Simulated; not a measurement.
# NaC3O3, r2SCAN: a self-consistent calculation at fixed positions

Program: an electronic-structure code (development build), plane waves with its own PAW datasets. The system is an isolated atom, molecule or cluster in a periodic box.

## Input

Lengths are in Å, energies in eV and positions fractional. Keys for the starting density, mixing and convergence are left out.

```yaml
crystal:
  lattice:
    - [13.391521, 0.0, 0.0]
    - [0.0, 14.691044, 0.0]
    - [0.0, 0.0, 14.181309]
  atoms:
    - { symbol: Na, position: [0.44870305, 0.542562155, 0.480127351] }
    - { symbol: C, position: [0.584167113, 0.600458253, 0.384118175] }
    - { symbol: O, position: [0.647037462, 0.631115347, 0.33330527] }
    - { symbol: C, position: [0.390410538, 0.394677969, 0.456777457] }
    - { symbol: O, position: [0.357028421, 0.321740595, 0.44378754] }
    - { symbol: C, position: [0.386864218, 0.63594284, 0.604673648] }
    - { symbol: O, position: [0.352962538, 0.678259405, 0.66669473] }
kpoints:
  mp_grid: { grid: [1, 1, 1], shift: [0.0, 0.0, 0.0] }
magnetization:
  spin_polarized: true
scf:
  occupations: { method: fermi_dirac, width: 0.051 }
hamiltonian:
  pseudopotentials: { kind: paw }
  xc: r2scan
basis:
  ecutwfc: 500
```

## Result

- Free energy: -3943.0515 eV per cell, -563.2931 eV per atom (its zero depends on the PAW datasets)
- Energy extrapolated to zero smearing: -3943.0463 eV per cell
- Valence electrons: 39
- k-points at the start of the run: 1
- Spin: collinear
- Total spin moment of the cell: about -1.0 μB

Electrons near each atom are the smooth valence density's integral over a sphere (radii in Å: Na 1.40, C 1.06, O 0.95). The spheres may overlap, only waves up to 11 Å⁻¹ are summed, and the values aren't ionic charges. The spin moments are the program's own, from other spheres that don't overlap.

| Atom | Electrons | Spin moment, μB |
|---|---|---|
| Na 1 | 8.34 | -0.01 |
| C 2 | 4.45 | -0.05 |
| O 3 | 5.89 | -0.04 |
| C 4 | 4.57 | -0.04 |
| O 5 | 5.93 | -0.04 |
| C 6 | 4.60 | -0.04 |
| O 7 | 5.94 | -0.04 |

Long-wave Fourier components of the smooth valence density, as its integral over the cell times exp(-iG·r), in electrons:

| h k l | d, Å | Re | Im |
|---|---|---|---|
| 0 1 0 | 14.691 | -26.4 | 9.52 |
| 0 0 1 | 14.181 | -29.8 | -4.42 |
| 1 0 0 | 13.392 | -28.3 | -10.4 |
| 0 1 1 | 10.203 | 17.7 | 0.76 |
| 0 1 -1 | 10.203 | 24.2 | -8.20 |
| 1 1 0 | 9.897 | 16.7 | -1.51 |
| 1 -1 0 | 9.897 | 23.5 | 12.3 |
| 1 0 1 | 9.736 | 30.7 | 13.2 |
| 1 0 -1 | 9.736 | 14.1 | 6.32 |
| 1 1 1 | 8.116 | -16.0 | 4.23 |
| 1 1 -1 | 8.116 | -9.91 | -9.13 |
| 1 -1 1 | 8.116 | -26.8 | -22.4 |
| 1 -1 -1 | 8.116 | -13.3 | 4.58 |
| 0 2 0 | 7.346 | 1.03 | -13.5 |

This state isn't known to be the ground state.
